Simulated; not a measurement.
# S2Pr2F2, r2SCAN: a self-consistent calculation at fixed positions

Program: an electronic-structure code (development build), plane waves with its own PAW datasets. The cell is a slab in vacuum. It was generated, and needn't be a real material.

## Input

Lengths are in Å, energies in eV and positions fractional. Keys for the starting density, mixing and convergence are left out.

```yaml
crystal:
  lattice:
    - [3.879982, 0.0, 0.0]
    - [0.015907, -3.918255, 0.0]
    - [0.0, 0.0, 14.585431]
  atoms:
    - { symbol: S, position: [0.291991, 0.288813, 0.068976] }
    - { symbol: S, position: [0.673604, 0.668183, 0.402544] }
    - { symbol: Pr, position: [0.21345, 0.217506, 0.349908], spin: 2.0 }
    - { symbol: Pr, position: [0.774205, 0.780221, 0.123597], spin: 2.0 }
    - { symbol: F, position: [0.191798, 0.826952, 0.241446] }
    - { symbol: F, position: [0.718374, 0.316441, 0.214046] }
kpoints:
  mp_grid: { grid: [5, 5, 1], shift: [0.5, 0.0, 0.0] }
magnetization:
  spin_polarized: true
scf:
  occupations: { method: methfessel_paxton, width: 0.1081 }
hamiltonian:
  pseudopotentials: { kind: paw }
  xc: r2scan
basis:
  ecutwfc: 500
```

## Result

- Free energy: -17341.0132 eV per cell, -2890.1689 eV per atom (its zero depends on the PAW datasets)
- Energy extrapolated to zero smearing: -17341.0161 eV per cell
- Valence electrons: 52
- k-points at the start of the run: 13
- Spin: collinear
- Total spin moment of the cell: about 4.0 μB

Electrons near each atom are the smooth valence density's integral over a sphere (radii in Å: S 1.32, Pr 1.40, F 0.96). The spheres may overlap, only waves up to 11 Å⁻¹ are summed, and the values aren't ionic charges. The spin moments are the program's own, from other spheres that don't overlap.

| Atom | Electrons | Spin moment, μB |
|---|---|---|
| S 1 | 5.42 | -0.06 |
| S 2 | 5.44 | -0.05 |
| Pr 3 | 10.38 | 1.91 |
| Pr 4 | 10.37 | 1.91 |
| F 5 | 6.78 | -0.01 |
| F 6 | 6.77 | -0.01 |

Long-wave Fourier components of the smooth valence density, as the integral over the cell of the density times exp(-iG·r), in electrons:

| h k l | d, Å | Re | Im |
|---|---|---|---|
| 0 0 1 | 14.585 | 4.07 | -38.2 |
| 0 0 2 | 7.293 | -10.7 | -3.30 |
| 0 0 3 | 4.862 | -0.33 | -6.62 |
| 0 1 0 | 3.918 | 0.38 | -0.58 |
| 1 0 0 | 3.880 | 0.99 | 0.09 |
| 0 1 1 | 3.784 | -0.04 | 1.17 |
| 0 1 -1 | 3.784 | 0.89 | 3.40 |
| 1 0 1 | 3.750 | 0.07 | 2.53 |
| 1 0 -1 | 3.750 | 0.36 | 5.94 |
| 0 0 4 | 3.646 | -6.78 | 0.27 |
| 0 1 2 | 3.452 | 3.65 | 0.48 |
| 0 1 -2 | 3.452 | -7.81 | 0.87 |
| 1 0 2 | 3.425 | 6.76 | 1.18 |
| 1 0 -2 | 3.425 | -12.0 | 1.38 |

This state isn't known to be the ground state. An open f shell has many self-consistent states, and a run often ends in a higher one.
